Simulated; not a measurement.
# RbO2Mn3, a composed functional: a self-consistent calculation at fixed positions

Program: an electronic-structure code (development build), plane waves with its own PAW datasets. The cell is a known structure type with other elements put in, at an estimated volume. It was generated, and needn't be a real material.

## Input

Lengths are in Å, energies in eV and positions fractional. Keys for the starting density, mixing and convergence are left out.

```yaml
crystal:
  lattice:
    - [2.62187341, 4.54121503, 0.0]
    - [-2.62187341, 4.54121503, 0.0]
    - [0.0, 0.0, 5.43551854]
  atoms:
    - { symbol: Rb, position: [0.0, 0.0, 0.5] }
    - { symbol: O, position: [0.3333, 0.3334, 0.19] }
    - { symbol: O, position: [0.6667, 0.6666, 0.81] }
    - { symbol: Mn, position: [0.5, 0.0, 0.0], spin: 4.5 }
    - { symbol: Mn, position: [0.5, 0.5, 0.0], spin: -4.5 }
    - { symbol: Mn, position: [0.0, 0.5, 0.0], spin: 4.5 }
kpoints:
  mp_grid: { grid: [2, 2, 2], shift: [0, 0, 0] }
magnetization:
  spin_polarized: true
scf:
  occupations: { method: cold, width: 0.0188 }
hamiltonian:
  pseudopotentials: { kind: paw }
  xc:
    exchange: hjs_pbesol
    correlation: pbesol
    exx: { coeff: 0.228, omega: 0.196 }
basis:
  ecutwfc: 420
```

## Result

The hybrid ran on the mesh above. Its free energy and density were then corrected to a 4×4×4 mesh, by adding the change that a PBEsol run showed between the two meshes.

- Free energy: -15984.0986 eV per cell, -2664.0164 eV per atom (its zero depends on the PAW datasets)
- Valence electrons: 66
- k-points at the start of the run: 8
- Spin: collinear
- Total spin moment of the cell: about 4.1 μB

Electrons near each atom are the smooth valence density's integral over a sphere (radii in Å: Rb 1.40, O 0.95, Mn 1.40). The spheres may overlap, only waves up to 11 Å⁻¹ are summed, and the values aren't ionic charges. The spin moments are the program's own, from other spheres that don't overlap.

| Atom | Electrons | Spin moment, μB |
|---|---|---|
| Rb 1 | 7.46 | -0.01 |
| O 2 | 5.84 | 0.02 |
| O 3 | 5.84 | 0.02 |
| Mn 4 | 15.02 | 3.23 |
| Mn 5 | 15.00 | -3.17 |
| Mn 6 | 15.03 | 3.23 |

Long-wave Fourier components of the smooth valence density, as its integral over the cell times exp(-iG·r), in electrons:

| h k l | d, Å | Re | Im |
|---|---|---|---|
| 0 0 1 | 5.436 | 36.7 | 0.00 |
| 0 1 0 | 4.541 | -11.7 | 0.00 |
| 1 0 0 | 4.541 | -11.7 | 0.00 |
| 1 1 0 | 4.541 | -11.7 | 0.00 |
| 0 1 1 | 3.485 | -25.6 | 0.00 |
| 0 1 -1 | 3.485 | -10.0 | 0.00 |
| 1 0 1 | 3.485 | -25.6 | 0.00 |
| 1 0 -1 | 3.485 | -10.0 | 0.00 |
| 1 1 1 | 3.485 | -10.1 | 0.00 |
| 1 1 -1 | 3.485 | -25.8 | 0.00 |
| 0 0 2 | 2.718 | 26.8 | 0.00 |
| 1 -1 0 | 2.622 | 2.33 | 0.00 |
| 1 2 0 | 2.622 | 2.17 | 0.00 |
| 2 1 0 | 2.622 | 2.17 | 0.00 |

This state isn't known to be the ground state.
